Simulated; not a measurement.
# K4N4C4S4, r2SCAN: a self-consistent calculation at fixed positions

Program: an electronic-structure code (development build), plane waves with its own PAW datasets. The cell is strained, with displaced atoms. It was generated, and needn't be a real material.

## Input

Lengths are in Å, energies in eV and positions fractional. Keys for the starting density, mixing and convergence are left out.

```yaml
crystal:
  lattice:
    - [6.550027, -0.086604, 0.019851]
    - [-0.098567, 7.571444, 0.049055]
    - [0.019776, 0.04294, 6.754936]
  atoms:
    - { symbol: K, position: [0.223898, 0.005429, 0.743784] }
    - { symbol: K, position: [0.772371, 0.479815, 0.237845] }
    - { symbol: K, position: [0.776519, 0.004494, 0.26112] }
    - { symbol: K, position: [0.224617, 0.513315, 0.726722] }
    - { symbol: "N", position: [0.104979, 0.247371, 0.411855] }
    - { symbol: "N", position: [0.924351, 0.23496, 0.876957] }
    - { symbol: "N", position: [0.075315, 0.76131, 0.09483] }
    - { symbol: "N", position: [0.897072, 0.753509, 0.605537] }
    - { symbol: C, position: [0.214434, 0.252067, 0.267194] }
    - { symbol: C, position: [0.795833, 0.246548, 0.765263] }
    - { symbol: C, position: [0.202443, 0.719623, 0.202469] }
    - { symbol: C, position: [0.77551, 0.74007, 0.72966] }
    - { symbol: S, position: [0.390131, 0.261188, 0.077152] }
    - { symbol: S, position: [0.577075, 0.22741, 0.590441] }
    - { symbol: S, position: [0.381783, 0.747367, 0.410275] }
    - { symbol: S, position: [0.630184, 0.748438, 0.923771] }
kpoints:
  mp_grid: { grid: [3, 3, 3], shift: [0.5, 0.5, 0.0] }
magnetization:
  spin_polarized: false
scf:
  occupations: { method: fermi_dirac }
  lower_state_search: "off"
hamiltonian:
  pseudopotentials: { kind: paw }
  xc: r2scan
basis:
  ecutwfc: 500
```

## Result

- Free energy: -12345.2467 eV per cell, -771.5779 eV per atom (its zero depends on the PAW datasets)
- Energy extrapolated to zero smearing: -12345.2467 eV per cell
- Valence electrons: 96
- k-points at the start of the run: 14
- Spin: not polarised

Electrons near each atom are the smooth valence density's integral over a sphere (radii in Å: K 1.40, N 1.02, C 1.06, S 1.32). The spheres may overlap, only waves up to 11 Å⁻¹ are summed, and the values aren't ionic charges.

| Atom | Electrons |
|---|---|
| K 1 | 7.84 |
| K 2 | 7.82 |
| K 3 | 7.82 |
| K 4 | 7.84 |
| N 5 | 5.23 |
| N 6 | 5.39 |
| N 7 | 5.33 |
| N 8 | 5.37 |
| C 9 | 4.59 |
| C 10 | 4.71 |
| C 11 | 4.65 |
| C 12 | 4.95 |
| S 13 | 5.53 |
| S 14 | 5.34 |
| S 15 | 5.36 |
| S 16 | 5.73 |

Long-wave Fourier components of the smooth valence density, as its integral over the cell times exp(-iG·r), in electrons:

| h k l | d, Å | Re | Im |
|---|---|---|---|
| 0 1 0 | 7.569 | 0.44 | -0.77 |
| 0 0 1 | 6.754 | -0.92 | 1.18 |
| 1 0 0 | 6.548 | 8.15 | -0.59 |
| 0 1 1 | 5.072 | -1.21 | 2.34 |
| 1 -1 0 | 5.018 | 1.85 | 0.27 |
| 0 1 -1 | 5.008 | -0.32 | -0.02 |
| 1 1 0 | 4.889 | -0.58 | 1.87 |
| 1 0 1 | 4.716 | 4.76 | 2.41 |
| 1 0 -1 | 4.687 | -3.51 | 1.09 |
| 1 -1 -1 | 4.035 | 0.71 | -2.89 |
| 1 -1 1 | 4.021 | 0.69 | -1.18 |
| 1 1 1 | 3.985 | 1.84 | -2.30 |
| 1 1 -1 | 3.936 | 0.16 | 0.37 |
| 0 2 0 | 3.784 | -16.6 | -2.45 |

This state isn't known to be the ground state.
